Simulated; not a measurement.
# I6Cs2Pt, PBE: a self-consistent calculation at fixed positions

Program: an electronic-structure code (development build), plane waves with its own PAW datasets. The cell is strained, with displaced atoms. It was generated, and needn't be a real material.

## Input

Lengths are in Å, energies in eV and positions fractional. Keys for the starting density, mixing and convergence are left out.

```yaml
crystal:
  lattice:
    - [0.061925, 5.372465, 5.757901]
    - [5.713444, -0.007864, 5.82769]
    - [5.837978, 5.566787, -0.132398]
  atoms:
    - { symbol: I, position: [0.765446, 0.226588, 0.239121] }
    - { symbol: I, position: [0.232311, 0.75919, 0.245354] }
    - { symbol: I, position: [0.238867, 0.757585, 0.770806] }
    - { symbol: I, position: [0.770175, 0.238012, 0.758687] }
    - { symbol: I, position: [0.2296, 0.233493, 0.76781] }
    - { symbol: I, position: [0.776041, 0.757927, 0.230356] }
    - { symbol: Cs, position: [0.245195, 0.258307, 0.246807] }
    - { symbol: Cs, position: [0.746614, 0.754698, 0.74897] }
    - { symbol: Pt, position: [0.996682, 0.00779, 0.991338] }
kpoints:
  mp_grid: { grid: [3, 3, 3], shift: [0.5, 0.0, 0.0] }
magnetization:
  spin_polarized: false
scf:
  occupations: { method: fermi_dirac }
  lower_state_search: "off"
hamiltonian:
  pseudopotentials: { kind: paw }
  xc: pbe
basis:
  ecutwfc: 420
```

## Result

- Free energy: -68949.1098 eV per cell, -7661.0122 eV per atom (its zero depends on the PAW datasets)
- Energy extrapolated to zero smearing: -68949.0999 eV per cell
- Valence electrons: 138
- k-points at the start of the run: 14
- Spin: not polarised

Electrons near each atom are the smooth valence density's integral over a sphere (radii in Å: I 1.40, Cs 1.40, Pt 1.40). The spheres may overlap, only waves up to 11 Å⁻¹ are summed, and the values aren't ionic charges.

| Atom | Electrons |
|---|---|
| I 1 | 15.09 |
| I 2 | 15.10 |
| I 3 | 15.09 |
| I 4 | 15.16 |
| I 5 | 15.09 |
| I 6 | 15.08 |
| Cs 7 | 6.69 |
| Cs 8 | 6.69 |
| Pt 9 | 17.02 |

Long-wave Fourier components of the smooth valence density, as the integral over the cell of the density times exp(-iG·r), in electrons:

| h k l | d, Å | Re | Im |
|---|---|---|---|
| 0 0 1 | 6.741 | 24.0 | 0.75 |
| 0 1 0 | 6.544 | 23.0 | -0.51 |
| 1 1 1 | 6.536 | 25.3 | 0.44 |
| 1 0 0 | 6.433 | 26.4 | 0.18 |
| 1 1 0 | 5.856 | 32.3 | 0.57 |
| 0 1 1 | 5.742 | 32.0 | 0.74 |
| 1 0 1 | 5.469 | 31.4 | -0.36 |
| 1 0 -1 | 4.120 | -1.11 | -0.08 |
| 1 2 1 | 4.080 | -1.37 | -3.17 |
| 0 1 -1 | 4.069 | -1.95 | -0.96 |
| 1 1 2 | 4.027 | -1.69 | 2.95 |
| 2 1 1 | 3.928 | -1.25 | 1.17 |
| 1 -1 0 | 3.897 | -1.86 | 2.36 |
| 1 1 -1 | 3.559 | 6.25 | -0.91 |

This state isn't known to be the ground state.
